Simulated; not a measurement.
# Ba2CoO6W, a composed functional: a self-consistent calculation at fixed positions

Program: an electronic-structure code (development build), plane waves with its own PAW datasets. The cell is disordered. It was generated, and needn't be a real material.

## Input

Lengths are in Å, energies in eV and positions fractional. Keys for the starting density, mixing and convergence are left out.

```yaml
crystal:
  lattice:
    - [4.614099, -0.727737, -1.074553]
    - [0.773359, 6.758991, 0.225017]
    - [0.341315, 0.791749, 4.225479]
  atoms:
    - { symbol: Ba, position: [0.923828, 0.971973, 0.24243] }
    - { symbol: Ba, position: [0.934202, 0.588803, 0.885854] }
    - { symbol: Co, position: [0.006282, 0.319129, 0.502602] }
    - { symbol: O, position: [0.462003, 0.410163, 0.798064] }
    - { symbol: O, position: [0.240991, 0.179865, 0.904307] }
    - { symbol: O, position: [0.247684, 0.300194, 0.182951] }
    - { symbol: O, position: [0.651184, 0.295705, 0.138243] }
    - { symbol: O, position: [0.473819, 0.802423, 0.423539] }
    - { symbol: O, position: [0.600565, 0.498361, 0.308058] }
    - { symbol: W, position: [0.534843, 0.142647, 0.603398] }
kpoints:
  mp_grid: { grid: [4, 3, 4], shift: [0.0, 0.5, 0.0] }
magnetization:
  spin_polarized: false
scf:
  occupations: { method: fermi_dirac }
  lower_state_search: "off"
hamiltonian:
  pseudopotentials: { kind: paw }
  xc: { exchange: { b88: 0.11, slater: 0.89 }, correlation: lyp }
basis:
  ecutwfc: 420
```

## Result

- Free energy: -29883.3054 eV per cell, -2988.3305 eV per atom (its zero depends on the PAW datasets)
- Energy extrapolated to zero smearing: -29883.1680 eV per cell
- Valence electrons: 87
- k-points at the start of the run: 26
- Spin: not polarised

Electrons near each atom are the smooth valence density's integral over a sphere (radii in Å: Ba 1.40, Co 1.39, O 0.95, W 1.40). The spheres may overlap, only waves up to 11 Å⁻¹ are summed, and the values aren't ionic charges.

| Atom | Electrons |
|---|---|
| Ba 1 | 7.60 |
| Ba 2 | 7.52 |
| Co 3 | 17.11 |
| O 4 | 5.52 |
| O 5 | 5.65 |
| O 6 | 5.66 |
| O 7 | 5.62 |
| O 8 | 5.39 |
| O 9 | 5.41 |
| W 10 | 12.32 |

Long-wave Fourier components of the smooth valence density, as its integral over the cell times exp(-iG·r), in electrons:

| h k l | d, Å | Re | Im |
|---|---|---|---|
| 0 1 0 | 6.634 | -7.63 | -31.6 |
| 1 0 0 | 4.722 | -1.55 | 1.82 |
| 0 0 1 | 4.146 | -13.1 | -3.71 |
| 0 1 1 | 3.923 | 0.65 | 5.85 |
| 1 -1 0 | 3.867 | 1.94 | 0.60 |
| 1 1 0 | 3.827 | -8.92 | -4.40 |
| 1 0 -1 | 3.406 | -5.22 | -1.14 |
| 0 2 0 | 3.317 | -12.2 | 8.61 |
| 1 -1 -1 | 3.291 | 7.28 | -9.97 |
| 0 1 -1 | 3.214 | -4.03 | 5.77 |
| 0 2 1 | 2.920 | 17.4 | -7.21 |
| 1 0 1 | 2.888 | 1.56 | -4.89 |
| 1 1 -1 | 2.822 | 9.66 | 19.2 |
| 1 1 1 | 2.802 | -1.80 | 4.08 |

This state isn't known to be the ground state.
